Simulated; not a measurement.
# TlCoF4, a composed functional: a self-consistent calculation at fixed positions

Program: an electronic-structure code (development build), plane waves with its own PAW datasets. The cell is a known structure type with other elements put in, at an estimated volume. It was generated, and needn't be a real material.

## Input

Lengths are in Å, energies in eV and positions fractional. Keys for the starting density, mixing and convergence are left out.

```yaml
crystal:
  lattice:
    - [3.6204294, 0.0, 0.0]
    - [0.0, 3.6204294, 0.0]
    - [0.0, 0.0, 6.3884027]
  atoms:
    - { symbol: Tl, position: [0.0, 0.0, 0.0] }
    - { symbol: Co, position: [0.5, 0.5, 0.5] }
    - { symbol: F, position: [0.5, 0.0, 0.5] }
    - { symbol: F, position: [0.0, 0.5, 0.5] }
    - { symbol: F, position: [0.5, 0.5, 0.215] }
    - { symbol: F, position: [0.5, 0.5, 0.785] }
kpoints:
  mp_grid: { grid: [3, 3, 2], shift: [0, 0, 0] }
magnetization:
  spin_polarized: false
scf:
  occupations: { method: fermi_dirac, width: 0.0374 }
hamiltonian:
  pseudopotentials: { kind: paw }
  xc:
    exchange: pbe
    correlation: pbe
    exx: [{ coeff: 0.355, omega: 0.836 }, { coeff: 0.109 }]
basis:
  ecutwfc: 420
```

## Result

The hybrid ran on the mesh above. Its free energy and density were then corrected to a 5×5×3 mesh, by adding the change that a PBE run showed between the two meshes.

- Free energy: -19803.6586 eV per cell, -3300.6098 eV per atom (its zero depends on the PAW datasets)
- Valence electrons: 58
- k-points at the start of the run: 6
- Spin: not polarised

Electrons near each atom are the smooth valence density's integral over a sphere (radii in Å: Tl 1.40, Co 1.39, F 0.96). The spheres may overlap, only waves up to 11 Å⁻¹ are summed, and the values aren't ionic charges.

| Atom | Electrons |
|---|---|
| Tl 1 | 11.09 |
| Co 2 | 18.37 |
| F 3 | 6.83 |
| F 4 | 6.83 |
| F 5 | 6.75 |
| F 6 | 6.75 |

Long-wave Fourier components of the smooth valence density, as its integral over the cell times exp(-iG·r), in electrons:

| h k l | d, Å | Re | Im |
|---|---|---|---|
| 0 0 1 | 6.388 | -14.9 | 0.00 |
| 0 1 0 | 3.620 | -17.1 | 0.00 |
| 1 0 0 | 3.620 | -17.1 | 0.00 |
| 0 0 2 | 3.194 | 21.0 | 0.00 |
| 0 1 1 | 3.150 | 17.3 | 0.00 |
| 0 1 -1 | 3.150 | 17.3 | 0.00 |
| 1 0 1 | 3.150 | 17.3 | 0.00 |
| 1 0 -1 | 3.150 | 17.3 | 0.00 |
| 1 1 0 | 2.560 | 17.1 | 0.00 |
| 1 -1 0 | 2.560 | 17.1 | 0.00 |
| 0 1 2 | 2.395 | 3.11 | 0.00 |
| 0 1 -2 | 2.395 | 3.11 | 0.00 |
| 1 0 2 | 2.395 | 3.11 | 0.00 |
| 1 0 -2 | 2.395 | 3.11 | 0.00 |

This state isn't known to be the ground state.
